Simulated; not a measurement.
# Sr2Cd4, PBE with spin-orbit coupling: a self-consistent calculation at fixed positions

Program: an electronic-structure code (development build), plane waves with its own PAW datasets. The cell is strained, with displaced atoms. It was generated, and needn't be a real material.

## Input

Lengths are in Å, energies in eV and positions fractional. Keys for the starting density, mixing and convergence are left out.

```yaml
crystal:
  lattice:
    - [-2.530431, 4.016679, 4.2394]
    - [5.062334, 0.000617, 0.000295]
    - [2.53141, 4.01737, -4.23947]
  atoms:
    - { symbol: Sr, position: [0.295778, 0.072581, 0.162891] }
    - { symbol: Sr, position: [0.708041, 0.997059, 0.744859] }
    - { symbol: Cd, position: [0.82882, 0.261562, 0.244084] }
    - { symbol: Cd, position: [0.253174, 0.328264, 0.600536] }
    - { symbol: Cd, position: [0.117018, 0.681513, 0.753811] }
    - { symbol: Cd, position: [0.746628, 0.704856, 0.406566] }
kpoints:
  mp_grid: { grid: [3, 4, 3], shift: [0.5, 0.5, 0.5] }
magnetization:
  noncollinear: true
  spin_orbit: true
scf:
  occupations: { method: cold, width: 0.2112 }
hamiltonian:
  pseudopotentials: { kind: paw_fr }
  xc: pbe
basis:
  ecutwfc: 420
```

## Result

- Free energy: -40119.2684 eV per cell, -6686.5447 eV per atom (its zero depends on the PAW datasets)
- Energy extrapolated to zero smearing: -40119.2639 eV per cell
- Valence electrons: 100
- k-points at the start of the run: 18
- Spin: spinor wavefunctions, with every site's spin moment under 0.01 μB

Electrons near each atom are the smooth valence density's integral over a sphere (radii in Å: Sr 1.40, Cd 1.40). The spheres may overlap, only waves up to 11 Å⁻¹ are summed, and the values aren't ionic charges.

| Atom | Electrons |
|---|---|
| Sr 1 | 8.01 |
| Sr 2 | 8.05 |
| Cd 3 | 18.89 |
| Cd 4 | 18.79 |
| Cd 5 | 18.80 |
| Cd 6 | 18.89 |

Long-wave Fourier components of the smooth valence density, as its integral over the cell times exp(-iG·r), in electrons:

| h k l | d, Å | Re | Im |
|---|---|---|---|
| 0 0 1 | 5.832 | -24.3 | 1.82 |
| 1 0 0 | 5.832 | 16.7 | 3.80 |
| 0 1 0 | 4.347 | -7.95 | -2.93 |
| 1 -1 -1 | 4.346 | -19.8 | -3.14 |
| 0 1 1 | 4.284 | -3.83 | -9.25 |
| 1 -1 0 | 4.282 | -0.11 | 3.33 |
| 1 0 -1 | 4.240 | -31.9 | -7.79 |
| 1 0 1 | 4.017 | 32.0 | 0.71 |
| 1 1 0 | 3.013 | -13.6 | 9.21 |
| 1 -1 -2 | 3.013 | 28.0 | -2.31 |
| 0 1 -1 | 3.013 | 23.4 | 2.82 |
| 2 -1 -1 | 3.013 | -14.9 | -0.47 |
| 1 1 1 | 2.950 | -14.1 | -9.48 |
| 0 1 2 | 2.950 | -29.4 | 1.85 |

This state isn't known to be the ground state.
